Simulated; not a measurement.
# As2CaZn2, a composed functional: a self-consistent calculation at fixed positions

Program: an electronic-structure code (development build), plane waves with its own PAW datasets. The cell is disordered. It was generated, and needn't be a real material.

## Input

Lengths are in Å, energies in eV and positions fractional. Keys for the starting density, mixing and convergence are left out.

```yaml
crystal:
  lattice:
    - [4.959228, 0.393493, -0.726608]
    - [-0.494885, 4.68217, 0.108548]
    - [-0.989103, -0.071333, 5.18659]
  atoms:
    - { symbol: As, position: [0.591546, 0.735993, 0.893159] }
    - { symbol: As, position: [0.412412, 0.450396, 0.397232] }
    - { symbol: Ca, position: [0.030188, 0.41339, 0.736815] }
    - { symbol: Zn, position: [0.221898, 0.946533, 0.167956] }
    - { symbol: Zn, position: [0.746135, 0.226557, 0.152121] }
kpoints:
  mp_grid: { grid: [4, 4, 4], shift: [0.5, 0.5, 0.5] }
magnetization:
  spin_polarized: false
scf:
  occupations: { method: gaussian, width: 0.1934 }
  lower_state_search: "off"
hamiltonian:
  pseudopotentials: { kind: paw }
  xc: { exchange: r2scan, correlation: pbesol }
basis:
  ecutwfc: 500
```

## Result

- Free energy: -18227.4701 eV per cell, -3645.4940 eV per atom (its zero depends on the PAW datasets)
- Energy extrapolated to zero smearing: -18227.4569 eV per cell
- Valence electrons: 64
- k-points at the start of the run: 32
- Spin: not polarised

Electrons near each atom are the smooth valence density's integral over a sphere (radii in Å: As 1.40, Ca 1.40, Zn 1.40). The spheres may overlap, only waves up to 11 Å⁻¹ are summed, and the values aren't ionic charges.

| Atom | Electrons |
|---|---|
| As 1 | 13.96 |
| As 2 | 14.03 |
| Ca 3 | 8.42 |
| Zn 4 | 11.06 |
| Zn 5 | 11.12 |

Long-wave Fourier components of the smooth valence density, as its integral over the cell times exp(-iG·r), in electrons:

| h k l | d, Å | Re | Im |
|---|---|---|---|
| 0 0 1 | 4.988 | 10.2 | -9.55 |
| 1 0 0 | 4.749 | -12.5 | -0.97 |
| 0 1 0 | 4.707 | -8.40 | -1.88 |
| 1 0 -1 | 4.192 | 7.45 | 5.80 |
| 0 1 1 | 3.459 | 2.62 | -0.21 |
| 0 1 -1 | 3.389 | 23.2 | 15.8 |
| 1 -1 0 | 3.378 | 2.42 | 7.48 |
| 1 1 0 | 3.308 | 9.33 | -9.61 |
| 1 -1 -1 | 3.187 | 5.73 | -1.23 |
| 1 1 -1 | 3.076 | -8.60 | 6.86 |
| 1 0 1 | 2.986 | -5.37 | 13.5 |
| 1 0 -2 | 2.583 | -9.52 | 18.6 |
| 1 -1 1 | 2.522 | -19.2 | 2.21 |
| 1 1 1 | 2.520 | 4.57 | -33.8 |

This state isn't known to be the ground state.
